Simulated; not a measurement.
# Mn2Li2O4, r2SCAN: a self-consistent calculation at fixed positions

Program: an electronic-structure code (development build), plane waves with its own PAW datasets. The cell matches entry 1513956 of the Crystallography Open Database, at 0.974 times its volume per atom.

## Input

Lengths are in Å, energies in eV and positions fractional. Keys for the starting density, mixing and convergence are left out.

```yaml
crystal:
  lattice:
    - [2.7808941, 0.0, 0.0]
    - [0.0, 5.7075249, 0.0]
    - [0.0, 0.0, 4.53270867]
  atoms:
    - { symbol: Mn, position: [0.25, 0.6347, 0.25], spin: 4.5 }
    - { symbol: Mn, position: [0.75, 0.3653, 0.75], spin: -4.5 }
    - { symbol: Li, position: [0.25, 0.126, 0.25] }
    - { symbol: Li, position: [0.75, 0.874, 0.75] }
    - { symbol: O, position: [0.25, 0.144, 0.75] }
    - { symbol: O, position: [0.75, 0.856, 0.25] }
    - { symbol: O, position: [0.25, 0.602, 0.75] }
    - { symbol: O, position: [0.75, 0.398, 0.25] }
kpoints:
  mp_grid: { grid: [6, 3, 4], shift: [0.5, 0.0, 0.0] }
magnetization:
  spin_polarized: true
scf:
  occupations: { method: fermi_dirac }
hamiltonian:
  pseudopotentials: { kind: paw }
  xc: r2scan
basis:
  ecutwfc: 500
```

## Result

- Free energy: -10499.4863 eV per cell, -1312.4358 eV per atom (its zero depends on the PAW datasets)
- Energy extrapolated to zero smearing: -10499.4851 eV per cell
- Valence electrons: 60
- k-points at the start of the run: 18
- Spin: collinear
- Total spin moment of the cell: about 0.0 μB

Electrons near each atom are the smooth valence density's integral over a sphere (radii in Å: Mn 1.40, Li 1.40, O 0.95). The spheres may overlap, only waves up to 11 Å⁻¹ are summed, and the values aren't ionic charges. The spin moments are the program's own, from other spheres that don't overlap.

| Atom | Electrons | Spin moment, μB |
|---|---|---|
| Mn 1 | 15.28 | 3.18 |
| Mn 2 | 15.28 | -3.18 |
| Li 3 | 3.31 | 0.00 |
| Li 4 | 3.31 | 0.00 |
| O 5 | 5.79 | -0.06 |
| O 6 | 5.79 | 0.06 |
| O 7 | 5.79 | 0.06 |
| O 8 | 5.79 | -0.06 |

Long-wave Fourier components of the smooth valence density, as its integral over the cell times exp(-iG·r), in electrons:

| h k l | d, Å | Re | Im |
|---|---|---|---|
| 0 1 0 | 5.707 | -16.0 | 0.00 |
| 0 1 1 | 3.550 | 15.7 | 0.00 |
| 0 1 -1 | 3.550 | -15.7 | 0.00 |
| 0 2 0 | 2.854 | -2.05 | 0.00 |
| 1 1 0 | 2.500 | 9.73 | 0.00 |
| 1 -1 0 | 2.500 | -9.73 | 0.00 |
| 0 2 1 | 2.415 | -6.24 | 0.00 |
| 0 2 -1 | 2.415 | 6.24 | 0.00 |
| 1 0 1 | 2.370 | -5.79 | 0.00 |
| 1 0 -1 | 2.370 | 5.79 | 0.00 |
| 0 0 2 | 2.266 | -34.2 | 0.00 |
| 1 1 1 | 2.189 | 7.39 | 0.00 |
| 1 1 -1 | 2.189 | -7.39 | 0.00 |
| 1 -1 1 | 2.189 | 7.39 | 0.00 |

This state isn't known to be the ground state.
